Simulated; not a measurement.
# In4Hg4, a composed functional: a self-consistent calculation at fixed positions

Program: an electronic-structure code (development build), plane waves with its own PAW datasets. The cell is strained, with displaced atoms. It was generated, and needn't be a real material.

## Input

Lengths are in Å, energies in eV and positions fractional. Keys for the starting density, mixing and convergence are left out.

```yaml
crystal:
  lattice:
    - [1.821332, 5.213112, -4.276853]
    - [-5.220994, 0.957391, 4.2756]
    - [1.759708, 1.06211, 4.274641]
  atoms:
    - { symbol: In, position: [0.275982, 0.290187, 0.52034] }
    - { symbol: In, position: [0.788297, 0.739883, 0.516356] }
    - { symbol: In, position: [0.747499, 0.302264, 0.99428] }
    - { symbol: In, position: [0.262617, 0.768643, 0.050209] }
    - { symbol: Hg, position: [0.991047, 0.985037, 0.036745] }
    - { symbol: Hg, position: [0.520034, 0.517841, 0.961959] }
    - { symbol: Hg, position: [0.475907, 0.987302, 0.494998] }
    - { symbol: Hg, position: [0.954867, 0.475297, 0.527195] }
kpoints:
  mp_grid: { grid: [3, 3, 4], shift: [0.5, 0.5, 0.0] }
magnetization:
  spin_polarized: false
scf:
  occupations: { method: fermi_dirac }
  lower_state_search: "off"
hamiltonian:
  pseudopotentials: { kind: paw }
  xc:
    exchange: { pbe: { weight: 1.0, kappa: 1.098, mu: 0.2027 } }
    correlation: pbe
basis:
  ecutwfc: 420
```

## Result

- Free energy: -77519.8101 eV per cell, -9689.9763 eV per atom (its zero depends on the PAW datasets)
- Energy extrapolated to zero smearing: -77519.7607 eV per cell
- Valence electrons: 132
- k-points at the start of the run: 19
- Spin: not polarised

Electrons near each atom are the smooth valence density's integral over a sphere (radii in Å: In 1.40, Hg 1.40). The spheres may overlap, only waves up to 11 Å⁻¹ are summed, and the values aren't ionic charges.

| Atom | Electrons |
|---|---|
| In 1 | 11.44 |
| In 2 | 11.60 |
| In 3 | 11.58 |
| In 4 | 11.47 |
| Hg 5 | 18.64 |
| Hg 6 | 18.75 |
| Hg 7 | 18.64 |
| Hg 8 | 18.76 |

Long-wave Fourier components of the smooth valence density, as its integral over the cell times exp(-iG·r), in electrons:

| h k l | d, Å | Re | Im |
|---|---|---|---|
| 1 0 0 | 6.046 | -0.59 | 5.32 |
| 0 1 0 | 5.852 | -5.47 | 3.11 |
| 1 -1 0 | 5.557 | 0.27 | -10.6 |
| 0 0 1 | 4.443 | -1.00 | 1.87 |
| 1 -1 -1 | 4.275 | 24.0 | -2.06 |
| 0 1 1 | 3.957 | 4.33 | -7.00 |
| 1 0 -1 | 3.902 | 3.18 | 5.11 |
| 1 1 0 | 3.520 | 1.44 | -9.72 |
| 2 -1 0 | 3.328 | 7.84 | -0.93 |
| 1 0 1 | 3.327 | -4.24 | -2.19 |
| 1 -2 0 | 3.231 | -1.86 | -1.53 |
| 0 1 -1 | 3.230 | -2.69 | 12.8 |
| 2 -1 -1 | 3.158 | -4.81 | 13.6 |
| 1 -2 -1 | 3.129 | 6.90 | 1.97 |

This state isn't known to be the ground state.
